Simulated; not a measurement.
# CdCl2, a composed functional: a self-consistent calculation at fixed positions

Program: an electronic-structure code (development build), plane waves with its own PAW datasets. The cell matches entry 1011332 of the Crystallography Open Database, at 1.021 times its volume per atom.

## Input

Lengths are in Å, energies in eV and positions fractional. Keys for the starting density, mixing and convergence are left out.

```yaml
crystal:
  lattice:
    - [6.2728283, 0.0, 0.0]
    - [5.07289565, 3.68973198, 0.0]
    - [5.07289565, 1.64975384, 3.3003736]
  atoms:
    - { symbol: Cd, position: [0.0, 0.0, 0.0] }
    - { symbol: Cl, position: [0.25, 0.25, 0.25] }
    - { symbol: Cl, position: [0.75, 0.75, 0.75] }
kpoints:
  mp_grid: { grid: [3, 3, 3], shift: [0, 0, 0] }
magnetization:
  spin_polarized: false
scf:
  occupations: { method: fermi_dirac, width: 0.0584 }
hamiltonian:
  pseudopotentials: { kind: paw }
  xc:
    exchange: hjs_pbesol
    correlation: pbesol
    exx: { coeff: 0.261, omega: 0.238 }
basis:
  ecutwfc: 420
```

## Result

The hybrid ran on the mesh above. Its free energy and density were then corrected to a 5×5×5 mesh, by adding the change that a PBEsol run showed between the two meshes.

- Free energy: -10345.8158 eV per cell, -3448.6053 eV per atom (its zero depends on the PAW datasets)
- Valence electrons: 34
- k-points at the start of the run: 6
- Spin: not polarised

Electrons near each atom are the smooth valence density's integral over a sphere (radii in Å: Cd 1.40, Cl 1.28). The spheres may overlap, only waves up to 11 Å⁻¹ are summed, and the values aren't ionic charges.

| Atom | Electrons |
|---|---|
| Cd 1 | 18.52 |
| Cl 2 | 6.20 |
| Cl 3 | 6.20 |

Long-wave Fourier components of the smooth valence density, as its integral over the cell times exp(-iG·r), in electrons:

| h k l | d, Å | Re | Im |
|---|---|---|---|
| 1 1 1 | 5.859 | 17.6 | 0.00 |
| 0 0 1 | 3.300 | 14.2 | 0.00 |
| 0 1 0 | 3.300 | 14.2 | 0.00 |
| 1 0 0 | 3.300 | 14.2 | 0.00 |
| 0 1 1 | 3.139 | 6.34 | 0.00 |
| 1 1 0 | 3.139 | 6.34 | 0.00 |
| 1 0 1 | 3.139 | 6.34 | 0.00 |
| 2 2 2 | 2.930 | 6.53 | 0.00 |
| 1 2 1 | 2.669 | 18.2 | 0.00 |
| 2 1 1 | 2.669 | 18.2 | 0.00 |
| 1 1 2 | 2.669 | 18.2 | 0.00 |
| 1 2 2 | 2.429 | 11.3 | 0.00 |
| 2 1 2 | 2.429 | 11.3 | 0.00 |
| 2 2 1 | 2.429 | 11.3 | 0.00 |

This state isn't known to be the ground state.
